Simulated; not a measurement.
# Cd2Cu2F8, r2SCAN: a self-consistent calculation at fixed positions

Program: an electronic-structure code (development build), plane waves with its own PAW datasets. The cell is a slab in vacuum. It was generated, and needn't be a real material.

## Input

Lengths are in Å, energies in eV and positions fractional. Keys for the starting density, mixing and convergence are left out.

```yaml
crystal:
  lattice:
    - [6.357462, 0.0, 0.0]
    - [2.209413, -4.820325, 0.0]
    - [0.0, 0.0, 20.80717173]
  atoms:
    - { symbol: Cd, position: [0.560796, 0.221389, 0.41716464] }
    - { symbol: Cd, position: [0.754188, 0.633447, 0.53015303] }
    - { symbol: Cu, position: [0.153166, 0.942858, 0.4791926] }
    - { symbol: Cu, position: [0.376894, 0.303404, 0.58295181] }
    - { symbol: F, position: [0.053067, 0.13547, 0.54156043] }
    - { symbol: F, position: [0.829362, 0.382466, 0.43475077] }
    - { symbol: F, position: [0.890916, 0.883416, 0.46351316] }
    - { symbol: F, position: [0.077683, 0.648847, 0.56900852] }
    - { symbol: F, position: [0.505058, 0.421776, 0.51704692] }
    - { symbol: F, position: [0.274771, 0.667389, 0.40851299] }
    - { symbol: F, position: [0.6425, 0.006783, 0.59148701] }
    - { symbol: F, position: [0.416309, 0.953914, 0.48816392] }
kpoints:
  mp_grid: { grid: [3, 4, 1], shift: [0.5, 0.5, 0.0] }
magnetization:
  spin_polarized: false
scf:
  occupations: { method: methfessel_paxton, width: 0.1117 }
  lower_state_search: "off"
hamiltonian:
  pseudopotentials: { kind: paw }
  xc: r2scan
efield:
  axis: 3
  dipole_correction: true
basis:
  ecutwfc: 500
```

## Result

- Free energy: -36273.4244 eV per cell, -3022.7854 eV per atom (its zero depends on the PAW datasets)
- Energy extrapolated to zero smearing: -36273.4184 eV per cell
- Valence electrons: 134
- k-points at the start of the run: 6
- Spin: not polarised

Electrons near each atom are the smooth valence density's integral over a sphere (radii in Å: Cd 1.40, Cu 1.40, F 0.96). The spheres may overlap, only waves up to 11 Å⁻¹ are summed, and the values aren't ionic charges.

| Atom | Electrons |
|---|---|
| Cd 1 | 18.39 |
| Cd 2 | 18.52 |
| Cu 3 | 20.41 |
| Cu 4 | 18.94 |
| F 5 | 6.84 |
| F 6 | 6.70 |
| F 7 | 6.73 |
| F 8 | 6.69 |
| F 9 | 6.76 |
| F 10 | 6.68 |
| F 11 | 6.75 |
| F 12 | 6.80 |

Long-wave Fourier components of the smooth valence density, as its integral over the cell times exp(-iG·r), in electrons:

| h k l | d, Å | Re | Im |
|---|---|---|---|
| 0 0 1 | 20.807 | -124 | 1.46 |
| 0 0 2 | 10.404 | 95.1 | -2.80 |
| 0 0 3 | 6.936 | -57.0 | 3.83 |
| 1 0 0 | 5.779 | -15.0 | -1.96 |
| 1 0 1 | 5.569 | 14.1 | 1.72 |
| 1 0 -1 | 5.569 | 9.07 | 1.19 |
| 0 0 4 | 5.202 | 19.5 | -4.32 |
| 1 0 2 | 5.052 | -6.71 | -0.44 |
| 1 0 -2 | 5.052 | 1.53 | 0.08 |
| 0 1 0 | 4.820 | 5.96 | -9.28 |
| 1 1 0 | 4.819 | 5.02 | 17.4 |
| 0 1 1 | 4.696 | -6.11 | 2.64 |
| 0 1 -1 | 4.696 | -6.56 | 9.86 |
| 1 1 1 | 4.695 | -8.33 | -26.5 |

This state isn't known to be the ground state.
